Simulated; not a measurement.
# Ba2Al2Ge2H2, a composed functional: a self-consistent calculation at fixed positions

Program: an electronic-structure code (development build), plane waves with its own PAW datasets. The cell is strained, with displaced atoms. It was generated, and needn't be a real material.

## Input

Lengths are in Å, energies in eV and positions fractional. Keys for the starting density, mixing and convergence are left out.

```yaml
crystal:
  lattice:
    - [6.364563, 3.660478, -0.041448]
    - [-2.141782, 3.695572, 0.05327]
    - [-0.056855, 0.041019, 5.169266]
  atoms:
    - { symbol: Ba, position: [0.989193, 0.033544, 0.976655] }
    - { symbol: Ba, position: [0.505668, 0.468965, 0.038106] }
    - { symbol: Al, position: [0.325942, 0.995835, 0.507194] }
    - { symbol: Al, position: [0.849729, 0.524232, 0.507625] }
    - { symbol: Ge, position: [0.18306, 0.465719, 0.453864] }
    - { symbol: Ge, position: [0.690144, 0.966053, 0.466153] }
    - { symbol: H, position: [0.353654, 0.00042, 0.847536] }
    - { symbol: H, position: [0.849459, 0.519776, 0.863092] }
kpoints:
  mp_grid: { grid: [3, 4, 4], shift: [0.0, 0.0, 0.5] }
magnetization:
  spin_polarized: false
scf:
  occupations: { method: fermi_dirac }
  lower_state_search: "off"
hamiltonian:
  pseudopotentials: { kind: paw }
  xc: { exchange: r2scan, correlation: pbesol }
basis:
  ecutwfc: 500
```

## Result

- Free energy: -21687.3775 eV per cell, -2710.9222 eV per atom (its zero depends on the PAW datasets)
- Energy extrapolated to zero smearing: -21687.3767 eV per cell
- Valence electrons: 56
- k-points at the start of the run: 24
- Spin: not polarised

Electrons near each atom are the smooth valence density's integral over a sphere (radii in Å: Ba 1.40, Al 1.40, Ge 1.40, H 0.66). The spheres may overlap, only waves up to 11 Å⁻¹ are summed, and the values aren't ionic charges.

| Atom | Electrons |
|---|---|
| Ba 1 | 7.40 |
| Ba 2 | 7.41 |
| Al 3 | 2.26 |
| Al 4 | 2.32 |
| Ge 5 | 13.31 |
| Ge 6 | 13.25 |
| H 7 | 0.70 |
| H 8 | 0.71 |

Long-wave Fourier components of the smooth valence density, as its integral over the cell times exp(-iG·r), in electrons:

| h k l | d, Å | Re | Im |
|---|---|---|---|
| 1 0 0 | 7.342 | 0.80 | 0.92 |
| 0 0 1 | 5.168 | -13.0 | -5.06 |
| 0 1 0 | 4.270 | -0.01 | -1.93 |
| 1 0 -1 | 4.248 | 0.32 | -1.33 |
| 1 0 1 | 4.204 | -1.10 | 1.94 |
| 1 -1 0 | 3.696 | 3.24 | 18.7 |
| 1 1 0 | 3.686 | -5.52 | 15.1 |
| 2 0 0 | 3.671 | -7.32 | -12.0 |
| 0 1 1 | 3.333 | -0.50 | 0.66 |
| 0 1 -1 | 3.252 | 0.12 | -3.87 |
| 1 -1 -1 | 3.046 | 4.52 | -18.4 |
| 1 1 1 | 3.024 | 22.9 | -13.7 |
| 2 0 -1 | 3.009 | 25.0 | 11.1 |
| 1 1 -1 | 2.979 | 12.1 | -17.0 |

This state isn't known to be the ground state.
